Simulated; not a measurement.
# KO, a composed functional: a self-consistent calculation at fixed positions

Program: an electronic-structure code (development build), plane waves with its own PAW datasets. The cell is a known structure type with other elements put in, at an estimated volume. It was generated, and needn't be a real material.

## Input

Lengths are in Å, energies in eV and positions fractional. Keys for the starting density, mixing and convergence are left out.

```yaml
crystal:
  lattice:
    - [0.0, 2.594014, 2.594014]
    - [2.594014, 0.0, 2.594014]
    - [2.594014, 2.594014, 0.0]
  atoms:
    - { symbol: K, position: [0.0, 0.0, 0.0] }
    - { symbol: O, position: [0.5, 0.5, 0.5] }
kpoints:
  mp_grid: { grid: [4, 4, 4], shift: [0, 0, 0] }
magnetization:
  spin_polarized: false
scf:
  occupations: { method: fermi_dirac }
hamiltonian:
  pseudopotentials: { kind: paw }
  xc:
    exchange: hjs_pbesol
    correlation: pbesol
    exx: { coeff: 0.335, omega: 0.229 }
basis:
  ecutwfc: 420
```

## Result

The hybrid ran on the mesh above. Its free energy and density were then corrected to a 6×6×6 mesh, by adding the change that a PBEsol run showed between the two meshes.

- Free energy: -2085.9615 eV per cell, -1042.9807 eV per atom (its zero depends on the PAW datasets)
- Valence electrons: 15
- k-points at the start of the run: 8
- Spin: not polarised

Electrons near each atom are the smooth valence density's integral over a sphere (radii in Å: K 1.40, O 0.95). The spheres may overlap, only waves up to 11 Å⁻¹ are summed, and the values aren't ionic charges.

| Atom | Electrons |
|---|---|
| K 1 | 7.95 |
| O 2 | 5.39 |

Long-wave Fourier components of the smooth valence density, as the integral over the cell of the density times exp(-iG·r), in electrons:

| h k l | d, Å | Re | Im |
|---|---|---|---|
| 0 0 1 | 2.995 | 0.61 | 0.00 |
| 0 1 0 | 2.995 | 0.61 | 0.00 |
| 1 0 0 | 2.995 | 0.61 | 0.00 |
| 1 1 1 | 2.995 | 0.61 | 0.00 |
| 0 1 1 | 2.594 | 8.35 | 0.00 |
| 1 0 1 | 2.594 | 8.35 | 0.00 |
| 1 1 0 | 2.594 | 8.35 | 0.00 |
| 0 1 -1 | 1.834 | 4.99 | 0.00 |
| 1 0 -1 | 1.834 | 4.99 | 0.00 |
| 1 1 2 | 1.834 | 4.99 | 0.00 |
| 1 2 1 | 1.834 | 4.99 | 0.00 |
| 1 -1 0 | 1.834 | 4.99 | 0.00 |
| 2 1 1 | 1.834 | 4.99 | 0.00 |
| 1 2 2 | 1.564 | -0.30 | 0.00 |

A later search on this cell and these settings reached a state 196 meV per atom lower, so the state above isn't the ground state.
